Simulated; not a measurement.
# H8Na2Ga2, r2SCAN: a self-consistent calculation at fixed positions

Program: an electronic-structure code (development build), plane waves with its own PAW datasets. The cell is a known structure type with other elements put in, at an estimated volume, with no exact symmetry. It was generated, and needn't be a real material.

## Input

Lengths are in Å, energies in eV and positions fractional. Keys for the starting density, mixing and convergence are left out.

```yaml
crystal:
  lattice:
    - [3.40433269, 3.21682633, 0.10948883]
    - [3.47422562, -3.29285051, 0.04247834]
    - [-0.15243709, -0.07311435, -7.18398361]
  atoms:
    - { symbol: H, position: [0.207219, 0.206526, 0.751961] }
    - { symbol: H, position: [0.803691, 0.813639, 0.26521] }
    - { symbol: H, position: [0.208947, 0.177266, 0.25949] }
    - { symbol: H, position: [0.823242, 0.831302, 0.744604] }
    - { symbol: H, position: [0.693663, 0.287812, 0.582431] }
    - { symbol: H, position: [0.284656, 0.690179, 0.066272] }
    - { symbol: H, position: [0.310833, 0.677706, 0.417751] }
    - { symbol: H, position: [0.692021, 0.285573, 0.923899] }
    - { symbol: Na, position: [0.357796, 0.647017, 0.767876] }
    - { symbol: Na, position: [0.666574, 0.361805, 0.244449] }
    - { symbol: Ga, position: [0.835673, 0.158721, 0.759878] }
    - { symbol: Ga, position: [0.158877, 0.837333, 0.232914] }
kpoints:
  mp_grid: { grid: [4, 4, 3], shift: [0.5, 0.5, 0.5] }
magnetization:
  spin_polarized: false
scf:
  occupations: { method: fermi_dirac, width: 0.0686 }
  lower_state_search: "off"
hamiltonian:
  pseudopotentials: { kind: paw }
  xc: r2scan
basis:
  ecutwfc: 500
```

## Result

- Free energy: -10686.7566 eV per cell, -890.5630 eV per atom (its zero depends on the PAW datasets)
- Energy extrapolated to zero smearing: -10686.7566 eV per cell
- Valence electrons: 52
- k-points at the start of the run: 24
- Spin: not polarised

Electrons near each atom are the smooth valence density's integral over a sphere (radii in Å: H 0.66, Na 1.40, Ga 1.40). The spheres may overlap, only waves up to 11 Å⁻¹ are summed, and the values aren't ionic charges.

| Atom | Electrons |
|---|---|
| H 1 | 0.64 |
| H 2 | 0.65 |
| H 3 | 0.66 |
| H 4 | 0.69 |
| H 5 | 0.71 |
| H 6 | 0.73 |
| H 7 | 0.67 |
| H 8 | 0.74 |
| Na 9 | 8.18 |
| Na 10 | 8.18 |
| Ga 11 | 12.60 |
| Ga 12 | 12.45 |

Long-wave Fourier components of the smooth valence density, as the integral over the cell of the density times exp(-iG·r), in electrons:

| h k l | d, Å | Re | Im |
|---|---|---|---|
| 0 0 1 | 7.178 | 3.07 | 0.07 |
| 0 1 0 | 4.779 | 2.43 | 0.22 |
| 1 0 0 | 4.673 | 2.93 | 0.72 |
| 0 1 -1 | 4.005 | -7.49 | 0.19 |
| 1 0 -1 | 3.999 | 7.35 | 0.18 |
| 0 1 1 | 3.951 | 7.92 | 1.47 |
| 1 0 1 | 3.838 | -6.51 | -2.00 |
| 0 0 2 | 3.589 | -34.8 | 0.50 |
| 1 1 0 | 3.436 | 34.0 | -0.21 |
| 1 -1 0 | 3.254 | -11.6 | 0.24 |
| 1 1 -1 | 3.153 | 4.04 | -0.18 |
| 1 1 1 | 3.048 | 1.32 | 0.21 |
| 1 -1 -1 | 2.987 | 26.9 | -0.43 |
| 1 -1 1 | 2.940 | -29.1 | 0.50 |

This state isn't known to be the ground state.
